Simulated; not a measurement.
# C2H6, r2SCAN: a self-consistent calculation at fixed positions

Program: an electronic-structure code (development build), plane waves with its own PAW datasets. The system is an isolated atom, molecule or cluster in a periodic box.

## Input

Lengths are in Å, energies in eV and positions fractional. Keys for the starting density, mixing and convergence are left out.

```yaml
crystal:
  lattice:
    - [9.784979, 0.0, 0.0]
    - [0.0, 9.676345, 0.0]
    - [0.0, 0.0, 10.16213]
  atoms:
    - { symbol: C, position: [0.491072272, 0.475967655, 0.426409827] }
    - { symbol: C, position: [0.524660526, 0.504363742, 0.570656535] }
    - { symbol: H, position: [0.516638965, 0.562973667, 0.36876503] }
    - { symbol: H, position: [0.549077208, 0.387278285, 0.394200502] }
    - { symbol: H, position: [0.382978696, 0.451992286, 0.419198551] }
    - { symbol: H, position: [0.617021304, 0.451538094, 0.59774262] }
    - { symbol: H, position: [0.440784807, 0.469367595, 0.63123497] }
    - { symbol: H, position: [0.538629091, 0.612721715, 0.585621445] }
kpoints:
  mp_grid: { grid: [1, 1, 1], shift: [0.0, 0.0, 0.0] }
magnetization:
  spin_polarized: false
scf:
  occupations: { method: fermi_dirac, width: 0.0584 }
  lower_state_search: "off"
hamiltonian:
  pseudopotentials: { kind: paw }
  xc: r2scan
basis:
  ecutwfc: 500
```

## Result

- Free energy: -600.4923 eV per cell, -75.0615 eV per atom (its zero depends on the PAW datasets)
- Energy extrapolated to zero smearing: -600.4923 eV per cell
- Valence electrons: 14
- k-points at the start of the run: 1
- Spin: not polarised

Electrons near each atom are the smooth valence density's integral over a sphere (radii in Å: C 1.06, H 0.66). The spheres may overlap, only waves up to 11 Å⁻¹ are summed, and the values aren't ionic charges.

| Atom | Electrons |
|---|---|
| C 1 | 4.70 |
| C 2 | 4.69 |
| H 3 | 0.93 |
| H 4 | 0.90 |
| H 5 | 0.89 |
| H 6 | 0.91 |
| H 7 | 0.90 |
| H 8 | 0.91 |

Long-wave Fourier components of the smooth valence density, as its integral over the cell times exp(-iG·r), in electrons:

| h k l | d, Å | Re | Im |
|---|---|---|---|
| 0 0 1 | 10.162 | -11.4 | -0.08 |
| 1 0 0 | 9.785 | -12.7 | 0.64 |
| 0 1 0 | 9.676 | -12.7 | -0.85 |
| 1 0 1 | 7.049 | 9.70 | -0.40 |
| 1 0 -1 | 7.049 | 11.0 | -0.67 |
| 0 1 1 | 7.008 | 9.77 | 0.70 |
| 0 1 -1 | 7.008 | 10.9 | 0.69 |
| 1 1 0 | 6.880 | 11.4 | 0.16 |
| 1 -1 0 | 6.880 | 11.6 | -1.18 |
| 1 1 1 | 5.697 | -8.17 | -0.18 |
| 1 1 -1 | 5.697 | -10.4 | -0.06 |
| 1 -1 1 | 5.697 | -9.42 | 0.92 |
| 1 -1 -1 | 5.697 | -9.56 | 1.04 |
| 0 0 2 | 5.081 | 5.29 | 0.07 |

This state isn't known to be the ground state.
